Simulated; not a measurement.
# Hf, PBE: a self-consistent calculation at fixed positions

Program: an electronic-structure code (development build), plane waves with its own PAW datasets. The cell is a known structure type with other elements put in, then strained and with its atoms displaced. It was generated, and needn't be a real material.

## Input

Lengths are in Å, energies in eV and positions fractional. Keys for the starting density, mixing and convergence are left out.

```yaml
crystal:
  lattice:
    - [-0.080051, 2.356302, 2.387672]
    - [2.391269, -0.047815, 2.355436]
    - [2.425455, 2.358251, -0.082]
  atoms:
    - { symbol: Hf, position: [0.071588, 0.032338, 0.843322] }
kpoints:
  mp_grid: { grid: [6, 6, 6], shift: [0.0, 0.5, 0.0] }
magnetization:
  spin_polarized: false
scf:
  occupations: { method: fermi_dirac }
  lower_state_search: "off"
hamiltonian:
  pseudopotentials: { kind: paw }
  xc: pbe
basis:
  ecutwfc: 420
```

## Result

- Free energy: -15720.9908 eV per cell, -15720.9908 eV per atom (its zero depends on the PAW datasets)
- Energy extrapolated to zero smearing: -15720.9603 eV per cell
- Valence electrons: 26
- k-points at the start of the run: 108
- Spin: not polarised

Electrons near each atom are the smooth valence density's integral over a sphere (radii in Å: Hf 1.40). The spheres may overlap, only waves up to 11 Å⁻¹ are summed, and the values aren't ionic charges.

| Atom | Electrons |
|---|---|
| Hf 1 | 23.69 |

Long-wave Fourier components of the smooth valence density, as its integral over the cell times exp(-iG·r), in electrons:

| h k l | d, Å | Re | Im |
|---|---|---|---|
| 0 0 1 | 2.831 | 9.18 | 13.8 |
| 1 0 0 | 2.827 | 14.9 | -7.21 |
| 0 1 0 | 2.780 | 16.0 | -3.31 |
| 1 1 1 | 2.707 | 15.2 | 5.22 |
| 0 1 1 | 2.446 | 10.5 | 10.4 |
| 1 1 0 | 2.410 | 11.6 | -8.89 |
| 1 0 1 | 2.381 | 12.5 | 7.38 |
| 1 0 -1 | 1.759 | 1.41 | -10.3 |
| 1 -1 0 | 1.723 | 9.75 | -2.46 |
| 0 1 -1 | 1.712 | 3.72 | -9.24 |
| 1 1 2 | 1.689 | 2.46 | 9.43 |
| 1 2 1 | 1.678 | 9.56 | 1.23 |
| 2 1 1 | 1.676 | 9.55 | -1.14 |
| 1 -1 -1 | 1.494 | 2.59 | -7.33 |

This state isn't known to be the ground state.
